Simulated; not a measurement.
# Nb2Ti6, RPBE with spin-orbit coupling: a self-consistent calculation at fixed positions

Program: an electronic-structure code (development build), plane waves with its own PAW datasets. The cell is a known structure type with other elements put in, at an estimated volume. It was generated, and needn't be a real material.

## Input

Lengths are in Å, energies in eV and positions fractional. Keys for the starting density, mixing and convergence are left out.

```yaml
crystal:
  lattice:
    - [5.46492258, 0.0, 0.0]
    - [0.0, 4.54519005, 0.0]
    - [0.0, 0.0, 4.85533253]
  atoms:
    - { symbol: Nb, position: [0.0, 0.0, 0.667], spin: 1, spin_axis: [0.0, 0.0, 1.0] }
    - { symbol: Nb, position: [0.5, 0.5, 0.333], spin: 1, spin_axis: [0.0, 0.0, 1.0] }
    - { symbol: Ti, position: [0.0, 0.5, 0.333], spin: 1, spin_axis: [0.0, 0.0, 1.0] }
    - { symbol: Ti, position: [0.5, 0.0, 0.667], spin: 1, spin_axis: [0.0, 0.0, 1.0] }
    - { symbol: Ti, position: [0.25, 0.0, 0.167], spin: 1, spin_axis: [0.0, 0.0, 1.0] }
    - { symbol: Ti, position: [0.75, 0.0, 0.167], spin: 1, spin_axis: [0.0, 0.0, 1.0] }
    - { symbol: Ti, position: [0.75, 0.5, 0.833], spin: 1, spin_axis: [0.0, 0.0, 1.0] }
    - { symbol: Ti, position: [0.25, 0.5, 0.833], spin: 1, spin_axis: [0.0, 0.0, 1.0] }
kpoints:
  mp_grid: { grid: [4, 4, 4], shift: [0.5, 0.0, 0.0] }
magnetization:
  noncollinear: true
  spin_orbit: true
scf:
  occupations: { method: fermi_dirac }
hamiltonian:
  pseudopotentials: { kind: paw_fr }
  xc: rpbe
basis:
  ecutwfc: 420
```

## Result

- Free energy: -24142.5878 eV per cell, -3017.8235 eV per atom (its zero depends on the PAW datasets)
- Energy extrapolated to zero smearing: -24142.4023 eV per cell
- Valence electrons: 98
- k-points at the start of the run: 18
- Spin: spinor wavefunctions, with every site's spin moment under 0.01 μB

Electrons near each atom are the smooth valence density's integral over a sphere (radii in Å: Nb 1.40, Ti 1.40). The spheres may overlap, only waves up to 11 Å⁻¹ are summed, and the values aren't ionic charges.

| Atom | Electrons |
|---|---|
| Nb 1 | 11.75 |
| Nb 2 | 11.75 |
| Ti 3 | 11.31 |
| Ti 4 | 11.31 |
| Ti 5 | 11.30 |
| Ti 6 | 11.30 |
| Ti 7 | 11.30 |
| Ti 8 | 11.30 |

Long-wave Fourier components of the smooth valence density, as its integral over the cell times exp(-iG·r), in electrons:

| h k l | d, Å | Re | Im |
|---|---|---|---|
| 0 0 1 | 4.855 | -0.25 | 0.00 |
| 1 0 1 | 3.630 | 0.00 | -0.28 |
| 1 0 -1 | 3.630 | 0.00 | 0.28 |
| 1 1 0 | 3.494 | -0.44 | 0.00 |
| 1 -1 0 | 3.494 | -0.44 | 0.00 |
| 0 1 1 | 3.318 | 0.00 | -0.53 |
| 0 1 -1 | 3.318 | 0.00 | 0.53 |
| 1 1 1 | 2.836 | 0.60 | 0.00 |
| 1 1 -1 | 2.836 | 0.60 | 0.00 |
| 1 -1 1 | 2.836 | 0.60 | 0.00 |
| 1 -1 -1 | 2.836 | 0.60 | 0.00 |
| 2 0 0 | 2.732 | -1.30 | 0.00 |
| 0 0 2 | 2.428 | -23.6 | 0.00 |
| 2 0 1 | 2.381 | -22.7 | 0.00 |

This state isn't known to be the ground state.
